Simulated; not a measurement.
# VPt3, PBE: a self-consistent calculation at fixed positions

Program: an electronic-structure code (development build), plane waves with its own PAW datasets. The cell is strained, with displaced atoms. It was generated, and needn't be a real material.

## Input

Lengths are in Å, energies in eV and positions fractional. Keys for the starting density, mixing and convergence are left out.

```yaml
crystal:
  lattice:
    - [3.899272, -0.004745, 0.033801]
    - [-0.004745, 3.92318, 0.023983]
    - [0.033801, 0.023983, 3.934749]
  atoms:
    - { symbol: V, position: [0.074982, 0.996469, 0.024287] }
    - { symbol: Pt, position: [0.014414, 0.519459, 0.529129] }
    - { symbol: Pt, position: [0.474707, 0.97165, 0.522896] }
    - { symbol: Pt, position: [0.460733, 0.493117, 0.948063] }
kpoints:
  mp_grid: { grid: [5, 5, 5], shift: [0.0, 0.5, 0.5] }
magnetization:
  spin_polarized: false
scf:
  occupations: { method: fermi_dirac }
  lower_state_search: "off"
hamiltonian:
  pseudopotentials: { kind: paw }
  xc: pbe
basis:
  ecutwfc: 420
```

## Result

- Free energy: -40481.6241 eV per cell, -10120.4060 eV per atom (its zero depends on the PAW datasets)
- Energy extrapolated to zero smearing: -40481.5395 eV per cell
- Valence electrons: 67
- k-points at the start of the run: 63
- Spin: not polarised

Electrons near each atom are the smooth valence density's integral over a sphere (radii in Å: V 1.40, Pt 1.40). The spheres may overlap, only waves up to 11 Å⁻¹ are summed, and the values aren't ionic charges.

| Atom | Electrons |
|---|---|
| V 1 | 12.43 |
| Pt 2 | 17.27 |
| Pt 3 | 17.29 |
| Pt 4 | 17.36 |

Long-wave Fourier components of the smooth valence density, as its integral over the cell times exp(-iG·r), in electrons:

| h k l | d, Å | Re | Im |
|---|---|---|---|
| 0 0 1 | 3.934 | -3.91 | 7.06 |
| 0 1 0 | 3.923 | -3.55 | 3.61 |
| 1 0 0 | 3.899 | -3.97 | -11.0 |
| 0 1 1 | 2.795 | -2.10 | -8.05 |
| 1 0 1 | 2.793 | -1.77 | -7.22 |
| 1 -1 0 | 2.769 | -3.37 | -1.86 |
| 1 1 0 | 2.762 | -2.63 | -1.75 |
| 0 1 -1 | 2.761 | -1.43 | 1.57 |
| 1 0 -1 | 2.746 | -2.96 | 0.33 |
| 1 1 1 | 2.283 | 26.7 | -0.69 |
| 1 -1 1 | 2.268 | 27.2 | -2.41 |
| 1 -1 -1 | 2.260 | 28.9 | -0.51 |
| 1 1 -1 | 2.239 | 28.1 | 1.15 |
| 0 0 2 | 1.967 | 21.9 | -1.89 |

This state isn't known to be the ground state.
